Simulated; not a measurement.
# BiRb2NaF6, Hartree-Fock: a self-consistent calculation at fixed positions

Program: an electronic-structure code (development build), plane waves with its own PAW datasets. The cell is strained, with displaced atoms. It was generated, and needn't be a real material.

## Input

Lengths are in Å, energies in eV and positions fractional. Keys for the starting density, mixing and convergence are left out.

```yaml
crystal:
  lattice:
    - [-0.040243, 4.455229, 4.586627]
    - [4.370976, 0.010651, 4.535733]
    - [4.540254, 4.573612, -0.158626]
  atoms:
    - { symbol: Bi, position: [0.996888, 0.004621, 0.995788] }
    - { symbol: Rb, position: [0.238937, 0.262135, 0.241742] }
    - { symbol: Rb, position: [0.761214, 0.746144, 0.740725] }
    - { symbol: Na, position: [0.49651, 0.496873, 0.501837] }
    - { symbol: F, position: [0.767758, 0.2453, 0.249685] }
    - { symbol: F, position: [0.231555, 0.772248, 0.251849] }
    - { symbol: F, position: [0.250178, 0.764286, 0.763202] }
    - { symbol: F, position: [0.766438, 0.237173, 0.754148] }
    - { symbol: F, position: [0.229035, 0.236069, 0.759876] }
    - { symbol: F, position: [0.772011, 0.755628, 0.237597] }
kpoints:
  mp_grid: { grid: [2, 2, 2], shift: [0, 0, 0] }
magnetization:
  spin_polarized: false
scf:
  occupations: { method: fermi_dirac, width: 0.0483 }
hamiltonian:
  pseudopotentials: { kind: paw }
  xc: hf
basis:
  ecutwfc: 420
```

## Result

The hybrid ran on the mesh above. Its free energy and density were then corrected to a 4×4×4 mesh, by adding the change that a PBE run showed between the two meshes.

- Free energy: -24998.8821 eV per cell, -2499.8882 eV per atom (its zero depends on the PAW datasets)
- Valence electrons: 84
- k-points at the start of the run: 8
- Spin: not polarised

Electrons near each atom are the smooth valence density's integral over a sphere (radii in Å: Bi 1.40, Rb 1.40, Na 1.40, F 0.96). The spheres may overlap, only waves up to 11 Å⁻¹ are summed, and the values aren't ionic charges.

| Atom | Electrons |
|---|---|
| Bi 1 | 12.67 |
| Rb 2 | 7.43 |
| Rb 3 | 7.43 |
| Na 4 | 8.29 |
| F 5 | 6.84 |
| F 6 | 6.83 |
| F 7 | 6.85 |
| F 8 | 6.85 |
| F 9 | 6.84 |
| F 10 | 6.83 |

Long-wave Fourier components of the smooth valence density, as its integral over the cell times exp(-iG·r), in electrons:

| h k l | d, Å | Re | Im |
|---|---|---|---|
| 0 0 1 | 5.414 | 5.16 | 0.28 |
| 1 0 0 | 5.228 | 8.44 | 0.05 |
| 1 1 1 | 5.171 | 5.63 | -0.12 |
| 0 1 0 | 5.151 | 5.87 | -0.50 |
| 1 1 0 | 4.636 | 19.4 | -1.19 |
| 1 0 1 | 4.507 | 19.1 | -1.15 |
| 0 1 1 | 4.471 | 19.1 | 0.40 |
| 1 0 -1 | 3.294 | 13.1 | 0.30 |
| 0 1 -1 | 3.268 | 13.0 | -0.95 |
| 1 1 2 | 3.219 | 12.8 | 4.35 |
| 2 1 1 | 3.196 | 12.8 | -1.10 |
| 1 2 1 | 3.147 | 12.6 | 0.59 |
| 1 -1 0 | 3.131 | 12.5 | 0.21 |
| 1 1 -1 | 2.841 | -1.31 | -0.65 |

This state isn't known to be the ground state.
